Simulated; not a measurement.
# TlBiS2, PBE: a self-consistent calculation at fixed positions

Program: an electronic-structure code (development build), plane waves with its own PAW datasets. The cell is strained, with displaced atoms. It was generated, and needn't be a real material.

## Input

Lengths are in Å, energies in eV and positions fractional. Keys for the starting density, mixing and convergence are left out.

```yaml
crystal:
  lattice:
    - [2.10149, 3.645346, 0.014456]
    - [-2.124828, 3.658821, 0.010724]
    - [0.014409, -2.408897, 7.514573]
  atoms:
    - { symbol: Tl, position: [0.506859, 0.575164, 0.501425] }
    - { symbol: Bi, position: [0.021964, 0.00905, 0.96714] }
    - { symbol: S, position: [0.222834, 0.238484, 0.790031] }
    - { symbol: S, position: [0.748061, 0.758114, 0.247762] }
kpoints:
  mp_grid: { grid: [5, 5, 3], shift: [0.0, 0.5, 0.0] }
magnetization:
  spin_polarized: false
scf:
  occupations: { method: fermi_dirac }
  lower_state_search: "off"
hamiltonian:
  pseudopotentials: { kind: paw }
  xc: pbe
basis:
  ecutwfc: 420
```

## Result

- Free energy: -25645.6682 eV per cell, -6411.4170 eV per atom (its zero depends on the PAW datasets)
- Energy extrapolated to zero smearing: -25645.6673 eV per cell
- Valence electrons: 40
- k-points at the start of the run: 38
- Spin: not polarised

Electrons near each atom are the smooth valence density's integral over a sphere (radii in Å: Tl 1.40, Bi 1.40, S 1.32). The spheres may overlap, only waves up to 11 Å⁻¹ are summed, and the values aren't ionic charges.

| Atom | Electrons |
|---|---|
| Tl 1 | 11.17 |
| Bi 2 | 12.66 |
| S 3 | 5.33 |
| S 4 | 5.09 |

Long-wave Fourier components of the smooth valence density, as its integral over the cell times exp(-iG·r), in electrons:

| h k l | d, Å | Re | Im |
|---|---|---|---|
| 0 0 1 | 7.523 | 2.77 | 2.53 |
| 0 0 2 | 3.761 | 10.4 | 5.26 |
| 0 1 0 | 3.622 | 2.37 | 3.20 |
| 1 0 0 | 3.604 | 1.51 | -0.85 |
| 1 1 -1 | 3.601 | -0.51 | 0.00 |
| 0 1 -1 | 3.487 | 9.46 | -6.72 |
| 1 1 0 | 3.482 | 9.30 | -6.34 |
| 1 0 -1 | 3.466 | 10.1 | -4.61 |
| 0 1 1 | 3.078 | 19.7 | -2.68 |
| 1 0 1 | 3.070 | 20.6 | 0.02 |
| 1 1 -2 | 3.056 | 17.4 | -6.08 |
| 1 1 1 | 2.849 | 1.77 | 3.37 |
| 0 1 -2 | 2.844 | -0.79 | -0.88 |
| 1 0 -2 | 2.830 | -1.74 | -4.23 |

This state isn't known to be the ground state.
